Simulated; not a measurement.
# Se4Cs2Pd3, LC-ωPBE: a self-consistent calculation at fixed positions

Program: an electronic-structure code (development build), plane waves with its own PAW datasets. The cell is a known structure type with other elements put in, at an estimated volume. It was generated, and needn't be a real material.

## Input

Lengths are in Å, energies in eV and positions fractional. Keys for the starting density, mixing and convergence are left out.

```yaml
crystal:
  lattice:
    - [3.243835, 0.0, 5.489402]
    - [3.245128, -7.25047, 0.0]
    - [3.246421, 0.0, -5.489402]
  atoms:
    - { symbol: Se, position: [0.557, 0.214, 0.22] }
    - { symbol: Se, position: [0.229, 0.214, 0.566] }
    - { symbol: Se, position: [0.443, 0.786, 0.78] }
    - { symbol: Se, position: [0.771, 0.786, 0.434] }
    - { symbol: Cs, position: [0.163, 0.674, 0.163] }
    - { symbol: Cs, position: [0.837, 0.326, 0.837] }
    - { symbol: Pd, position: [0.5, 0.0, 0.5] }
    - { symbol: Pd, position: [0.0, 0.0, 0.5] }
    - { symbol: Pd, position: [0.5, 0.0, 0.0] }
kpoints:
  mp_grid: { grid: [2, 2, 2], shift: [0, 0, 0] }
magnetization:
  spin_polarized: false
scf:
  occupations: { method: fermi_dirac }
hamiltonian:
  pseudopotentials: { kind: paw }
  xc: lc_wpbe
basis:
  ecutwfc: 420
```

## Result

The hybrid ran on the mesh above. Its free energy and density were then corrected to a 4×3×4 mesh, by adding the change that a PBE run showed between the two meshes.

- Free energy: -54135.8968 eV per cell, -6015.0996 eV per atom (its zero depends on the PAW datasets)
- Valence electrons: 136
- k-points at the start of the run: 6
- Spin: not polarised

Electrons near each atom are the smooth valence density's integral over a sphere (radii in Å: Se 1.40, Cs 1.40, Pd 1.40). The spheres may overlap, only waves up to 11 Å⁻¹ are summed, and the values aren't ionic charges.

| Atom | Electrons |
|---|---|
| Se 1 | 15.27 |
| Se 2 | 15.27 |
| Se 3 | 15.27 |
| Se 4 | 15.27 |
| Cs 5 | 6.70 |
| Cs 6 | 6.70 |
| Pd 7 | 17.50 |
| Pd 8 | 17.48 |
| Pd 9 | 17.57 |

Long-wave Fourier components of the smooth valence density, as its integral over the cell times exp(-iG·r), in electrons:

| h k l | d, Å | Re | Im |
|---|---|---|---|
| 0 1 0 | 7.250 | 56.5 | 0.00 |
| 1 0 -1 | 5.489 | -32.7 | 0.00 |
| 0 0 1 | 5.214 | -29.5 | 0.00 |
| 0 1 1 | 5.214 | -29.5 | 0.00 |
| 1 0 0 | 5.213 | -31.6 | 0.00 |
| 1 1 0 | 5.213 | -31.6 | 0.00 |
| 1 1 -1 | 4.377 | -25.2 | 0.00 |
| 1 -1 -1 | 4.377 | -25.2 | 0.00 |
| 0 1 -1 | 3.656 | -11.7 | 0.00 |
| 0 2 1 | 3.656 | -11.7 | 0.00 |
| 1 2 0 | 3.655 | -10.6 | 0.00 |
| 1 -1 0 | 3.655 | -10.6 | 0.00 |
| 0 2 0 | 3.625 | -8.85 | 0.00 |
| 1 1 1 | 3.245 | 40.2 | 0.00 |

This state isn't known to be the ground state.
